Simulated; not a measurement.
# CsHgBr3ReO6Sr2Zn, a composed functional: a self-consistent calculation at fixed positions

Program: an electronic-structure code (development build), plane waves with its own PAW datasets. The cell is a stack of two films. It was generated, and needn't be a real material.

## Input

Lengths are in Å, energies in eV and positions fractional. Keys for the starting density, mixing and convergence are left out.

```yaml
crystal:
  lattice:
    - [5.726114, -0.018678, -0.052068]
    - [-0.022598, -5.779502, 0.023007]
    - [-0.097789, -0.042507, 10.976448]
  atoms:
    - { symbol: Cs, position: [0.763174, 0.019608, 0.420186] }
    - { symbol: Hg, position: [0.300423, 0.53961, 0.123078] }
    - { symbol: Br, position: [0.306892, 0.558666, 0.420599] }
    - { symbol: Br, position: [0.816195, 0.539817, 0.155817] }
    - { symbol: Br, position: [0.305759, 0.029297, 0.137056] }
    - { symbol: Re, position: [0.003921, 0.341289, 0.880008] }
    - { symbol: O, position: [0.766969, 0.57799, 0.872001] }
    - { symbol: O, position: [0.264492, 0.150655, 0.861104] }
    - { symbol: O, position: [0.746607, 0.091853, 0.90168] }
    - { symbol: O, position: [0.577669, 0.908749, 0.679653] }
    - { symbol: O, position: [0.273374, 0.592284, 0.841554] }
    - { symbol: O, position: [0.961587, 0.322418, 0.687343] }
    - { symbol: Sr, position: [0.058574, 0.862365, 0.688455] }
    - { symbol: Sr, position: [0.534054, 0.385955, 0.692172] }
    - { symbol: Zn, position: [0.493531, 0.832948, 0.874624] }
kpoints:
  mp_grid: { grid: [3, 3, 2], shift: [0.5, 0.5, 0.0] }
magnetization:
  spin_polarized: false
scf:
  occupations: { method: cold, width: 0.038 }
  lower_state_search: "off"
hamiltonian:
  pseudopotentials: { kind: paw }
  xc:
    exchange: { pbe: { weight: 1.0, kappa: 1.176, mu: 0.1285 } }
    correlation: { pbe: { weight: 1.0, beta: 0.0863 } }
basis:
  ecutwfc: 420
```

## Result

- Free energy: -51743.3896 eV per cell, -3449.5593 eV per atom (its zero depends on the PAW datasets)
- Energy extrapolated to zero smearing: -51743.3885 eV per cell
- Valence electrons: 133
- k-points at the start of the run: 10
- Spin: not polarised

Electrons near each atom are the smooth valence density's integral over a sphere (radii in Å: Cs 1.40, Hg 1.40, Br 1.40, Re 1.40, O 0.95, Sr 1.40, Zn 1.40). The spheres may overlap, only waves up to 11 Å⁻¹ are summed, and the values aren't ionic charges.

| Atom | Electrons |
|---|---|
| Cs 1 | 6.69 |
| Hg 2 | 18.40 |
| Br 3 | 6.04 |
| Br 4 | 5.98 |
| Br 5 | 5.98 |
| Re 6 | 13.70 |
| O 7 | 5.59 |
| O 8 | 5.62 |
| O 9 | 5.46 |
| O 10 | 5.46 |
| O 11 | 5.62 |
| O 12 | 5.51 |
| Sr 13 | 7.97 |
| Sr 14 | 8.03 |
| Zn 15 | 11.36 |

Long-wave Fourier components of the smooth valence density, as its integral over the cell times exp(-iG·r), in electrons:

| h k l | d, Å | Re | Im |
|---|---|---|---|
| 0 0 1 | 10.975 | 31.7 | 32.0 |
| 0 1 0 | 5.779 | -17.2 | 1.73 |
| 1 0 0 | 5.726 | -5.73 | -13.2 |
| 0 0 2 | 5.487 | -15.8 | 7.53 |
| 0 1 1 | 5.130 | -7.63 | 8.97 |
| 1 0 -1 | 5.114 | 9.29 | -16.4 |
| 0 1 -1 | 5.097 | -19.8 | -9.94 |
| 1 0 1 | 5.039 | -12.5 | -8.60 |
| 1 -1 0 | 4.069 | -10.6 | 31.3 |
| 1 1 0 | 4.066 | 0.40 | -1.43 |
| 1 0 -2 | 3.998 | 12.1 | -1.90 |
| 0 1 2 | 3.995 | 7.23 | 10.4 |
| 0 1 -2 | 3.964 | -1.74 | -11.3 |
| 1 0 2 | 3.927 | -12.8 | 5.11 |

This state isn't known to be the ground state.
